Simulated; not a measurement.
# Ag2Br2, a composed functional: a self-consistent calculation at fixed positions

Program: an electronic-structure code (development build), plane waves with its own PAW datasets. The cell is strained, with displaced atoms. It was generated, and needn't be a real material.

## Input

Lengths are in Å, energies in eV and positions fractional. Keys for the starting density, mixing and convergence are left out.

```yaml
crystal:
  lattice:
    - [-5.737289, 2.863205, 2.882713]
    - [2.865882, 0.006935, 2.870252]
    - [2.873858, 2.874673, -0.001042]
  atoms:
    - { symbol: Ag, position: [0.249435, 0.741357, 0.761003] }
    - { symbol: Ag, position: [0.755338, 0.262657, 0.234014] }
    - { symbol: Br, position: [0.998916, 0.993607, 0.004898] }
    - { symbol: Br, position: [0.497912, 0.508761, 0.49598] }
kpoints:
  mp_grid: { grid: [3, 5, 5], shift: [0.5, 0.0, 0.5] }
magnetization:
  spin_polarized: false
scf:
  occupations: { method: gaussian, width: 0.1424 }
  lower_state_search: "off"
hamiltonian:
  pseudopotentials: { kind: paw }
  xc: { exchange: { pbe: 0.78, rpbe: 0.22 }, correlation: pbesol }
basis:
  ecutwfc: 420
```

## Result

- Free energy: -20786.1991 eV per cell, -5196.5498 eV per atom (its zero depends on the PAW datasets)
- Energy extrapolated to zero smearing: -20786.1991 eV per cell
- Valence electrons: 52
- k-points at the start of the run: 38
- Spin: not polarised

Electrons near each atom are the smooth valence density's integral over a sphere (radii in Å: Ag 1.40, Br 1.40). The spheres may overlap, only waves up to 11 Å⁻¹ are summed, and the values aren't ionic charges.

| Atom | Electrons |
|---|---|
| Ag 1 | 17.89 |
| Ag 2 | 17.89 |
| Br 3 | 6.10 |
| Br 4 | 6.09 |

Long-wave Fourier components of the smooth valence density, as its integral over the cell times exp(-iG·r), in electrons:

| h k l | d, Å | Re | Im |
|---|---|---|---|
| 1 0 0 | 6.632 | 0.63 | -0.05 |
| 0 0 1 | 3.464 | 2.34 | -0.16 |
| 1 -1 -1 | 3.462 | -1.01 | -0.14 |
| 0 1 0 | 3.460 | -1.85 | 0.36 |
| 1 0 -1 | 3.320 | -20.1 | 0.91 |
| 0 1 1 | 3.318 | -20.3 | -0.15 |
| 2 0 0 | 3.316 | -20.3 | 0.95 |
| 1 -1 0 | 3.307 | -20.2 | 0.18 |
| 1 1 0 | 2.874 | 29.7 | -0.67 |
| 1 0 1 | 2.870 | 29.7 | 0.05 |
| 2 -1 -1 | 2.869 | 29.7 | -0.66 |
| 2 0 -1 | 2.639 | -2.79 | 0.22 |
| 1 1 1 | 2.638 | -0.02 | 0.07 |
| 2 -1 0 | 2.628 | 0.69 | -0.24 |

This state isn't known to be the ground state.
